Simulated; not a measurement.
# Ba8F15, r2SCAN: a self-consistent calculation at fixed positions

Program: an electronic-structure code (development build), plane waves with its own PAW datasets. The cell is a crystal's, with a point defect. It was generated, and needn't be a real material.

## Input

Lengths are in Å, energies in eV and positions fractional. Keys for the starting density, mixing and convergence are left out.

```yaml
crystal:
  lattice:
    - [0.0, 6.23480298, 6.23480298]
    - [6.23480298, 0.0, 6.23480298]
    - [6.23480298, 6.23480298, 0.0]
  atoms:
    - { symbol: Ba, position: [0.00487341, 0.00487341, 0.00487341], spin: 0.25 }
    - { symbol: Ba, position: [0.00487341, 0.00487341, 0.485379769], spin: 0.25 }
    - { symbol: Ba, position: [0.00487341, 0.485379769, 0.00487341], spin: 0.25 }
    - { symbol: Ba, position: [0.0, 0.5, 0.5] }
    - { symbol: Ba, position: [0.485379769, 0.00487341, 0.00487341], spin: 0.25 }
    - { symbol: Ba, position: [0.5, 0.0, 0.5] }
    - { symbol: Ba, position: [0.5, 0.5, 0.0] }
    - { symbol: Ba, position: [0.5, 0.5, 0.5] }
    - { symbol: F, position: [0.125, 0.125, 0.125] }
    - { symbol: F, position: [0.125, 0.125, 0.625] }
    - { symbol: F, position: [0.125, 0.625, 0.125] }
    - { symbol: F, position: [0.125, 0.625, 0.625] }
    - { symbol: F, position: [0.625, 0.125, 0.125] }
    - { symbol: F, position: [0.625, 0.125, 0.625] }
    - { symbol: F, position: [0.625, 0.625, 0.125] }
    - { symbol: F, position: [0.625, 0.625, 0.625] }
    - { symbol: F, position: [0.375, 0.375, 0.375] }
    - { symbol: F, position: [0.375, 0.375, 0.875] }
    - { symbol: F, position: [0.375, 0.875, 0.375] }
    - { symbol: F, position: [0.375, 0.875, 0.875] }
    - { symbol: F, position: [0.875, 0.375, 0.375] }
    - { symbol: F, position: [0.875, 0.375, 0.875] }
    - { symbol: F, position: [0.875, 0.875, 0.375] }
kpoints:
  mp_grid: { grid: [3, 3, 3], shift: [0.0, 0.0, 0.0] }
magnetization:
  spin_polarized: true
scf:
  occupations: { method: fermi_dirac }
hamiltonian:
  pseudopotentials: { kind: paw }
  xc: r2scan
basis:
  ecutwfc: 500
```

## Result

- Free energy: -59912.0462 eV per cell, -2604.8716 eV per atom (its zero depends on the PAW datasets)
- Energy extrapolated to zero smearing: -59912.0433 eV per cell
- Valence electrons: 185
- k-points at the start of the run: 4
- Spin: collinear
- Total spin moment of the cell: about 1.0 μB

Electrons near each atom are the smooth valence density's integral over a sphere (radii in Å: Ba 1.40, F 0.96). The spheres may overlap, only waves up to 11 Å⁻¹ are summed, and the values aren't ionic charges. The spin moments are the program's own, from other spheres that don't overlap.

| Atom | Electrons | Spin moment, μB |
|---|---|---|
| Ba 1 | 7.35 | 0.02 |
| Ba 2 | 7.35 | 0.02 |
| Ba 3 | 7.35 | 0.02 |
| Ba 4 | 7.34 | 0.00 |
| Ba 5 | 7.35 | 0.02 |
| Ba 6 | 7.34 | 0.00 |
| Ba 7 | 7.34 | 0.00 |
| Ba 8 | 7.34 | 0.00 |
| F 9 | 6.76 | 0.01 |
| F 10 | 6.72 | 0.01 |
| F 11 | 6.72 | 0.01 |
| F 12 | 6.72 | 0.01 |
| F 13 | 6.72 | 0.01 |
| F 14 | 6.72 | 0.01 |
| F 15 | 6.72 | 0.01 |
| F 16 | 6.73 | 0.00 |
| F 17 | 6.73 | 0.00 |
| F 18 | 6.73 | 0.00 |
| F 19 | 6.73 | 0.00 |
| F 20 | 6.73 | 0.00 |
| F 21 | 6.73 | 0.00 |
| F 22 | 6.73 | 0.00 |
| F 23 | 6.73 | 0.00 |

Long-wave Fourier components of the smooth valence density, as its integral over the cell times exp(-iG·r), in electrons:

| h k l | d, Å | Re | Im |
|---|---|---|---|
| 0 1 0 | 7.199 | -4.75 | -6.14 |
| 1 0 0 | 7.199 | -4.75 | -6.14 |
| 0 0 1 | 7.199 | -4.75 | -6.14 |
| 1 1 1 | 7.199 | 4.75 | -6.14 |
| 0 1 1 | 6.235 | 0.00 | -8.36 |
| 1 0 1 | 6.235 | 0.00 | -8.36 |
| 1 1 0 | 6.235 | 0.00 | -8.36 |
| 1 -1 0 | 4.409 | -6.20 | 0.00 |
| 0 1 -1 | 4.409 | -6.20 | 0.00 |
| 1 0 -1 | 4.409 | -6.20 | 0.00 |
| 1 2 1 | 4.409 | 6.20 | 0.00 |
| 2 1 1 | 4.409 | 6.20 | 0.00 |
| 1 1 2 | 4.409 | 6.20 | 0.00 |
| 0 2 1 | 3.760 | 4.15 | -4.57 |

This state isn't known to be the ground state.
